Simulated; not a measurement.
# O6Bi2In2, PBE with spin-orbit coupling: a self-consistent calculation at fixed positions

Program: an electronic-structure code (development build), plane waves with its own PAW datasets. The cell is a known structure type with other elements put in, then strained and with its atoms displaced. It was generated, and needn't be a real material.

## Input

Lengths are in Å, energies in eV and positions fractional. Keys for the starting density, mixing and convergence are left out.

```yaml
crystal:
  lattice:
    - [5.722851, 0.183835, 0.002286]
    - [-2.702219, 5.047796, 0.017622]
    - [-0.10396, -3.405835, 5.418503]
  atoms:
    - { symbol: O, position: [0.534311, 0.482234, 0.768866] }
    - { symbol: O, position: [0.293947, 0.82775, 0.769925] }
    - { symbol: O, position: [0.922187, 0.207829, 0.742639] }
    - { symbol: O, position: [0.477585, 0.532404, 0.229328] }
    - { symbol: O, position: [0.683402, 0.155088, 0.213404] }
    - { symbol: O, position: [0.051827, 0.722684, 0.218007] }
    - { symbol: Bi, position: [0.337881, 0.677959, 0.028375] }
    - { symbol: Bi, position: [0.644957, 0.299488, 0.959534] }
    - { symbol: In, position: [0.136931, 0.256281, 0.391936] }
    - { symbol: In, position: [0.869989, 0.723809, 0.604445] }
kpoints:
  mp_grid: { grid: [4, 4, 4], shift: [0.0, 0.5, 0.5] }
magnetization:
  noncollinear: true
  spin_orbit: true
scf:
  occupations: { method: fermi_dirac }
hamiltonian:
  pseudopotentials: { kind: paw_fr }
  xc: pbe
basis:
  ecutwfc: 420
```

## Result

- Free energy: -39473.3216 eV per cell, -3947.3322 eV per atom (its zero depends on the PAW datasets)
- Energy extrapolated to zero smearing: -39473.2328 eV per cell
- Valence electrons: 92
- k-points at the start of the run: 32
- Spin: spinor wavefunctions, with every site's spin moment under 0.01 μB

Electrons near each atom are the smooth valence density's integral over a sphere (radii in Å: O 0.95, Bi 1.40, In 1.40). The spheres may overlap, only waves up to 11 Å⁻¹ are summed, and the values aren't ionic charges.

| Atom | Electrons |
|---|---|
| O 1 | 5.62 |
| O 2 | 5.60 |
| O 3 | 5.55 |
| O 4 | 5.62 |
| O 5 | 5.60 |
| O 6 | 5.61 |
| Bi 7 | 13.02 |
| Bi 8 | 12.99 |
| In 9 | 11.18 |
| In 10 | 11.16 |

Long-wave Fourier components of the smooth valence density, as its integral over the cell times exp(-iG·r), in electrons:

| h k l | d, Å | Re | Im |
|---|---|---|---|
| 0 0 1 | 5.431 | 10.6 | 0.86 |
| 1 0 0 | 4.901 | -3.72 | -0.05 |
| 0 1 -1 | 4.884 | -2.23 | -0.51 |
| 1 -1 0 | 4.665 | -3.01 | -0.42 |
| 0 1 0 | 4.357 | -14.3 | 0.14 |
| 1 0 -1 | 4.334 | -14.2 | -0.47 |
| 1 -1 1 | 4.171 | -13.9 | 0.09 |
| 1 0 1 | 3.197 | -25.5 | -0.53 |
| 0 1 -2 | 3.179 | -22.7 | -0.88 |
| 1 -1 -1 | 3.128 | -24.1 | 0.08 |
| 1 1 -1 | 3.021 | 18.2 | -0.08 |
| 2 -1 0 | 2.857 | 16.9 | -0.29 |
| 1 -2 1 | 2.857 | 18.7 | -3.60 |
| 0 1 1 | 2.760 | -7.92 | 1.37 |

This state isn't known to be the ground state.
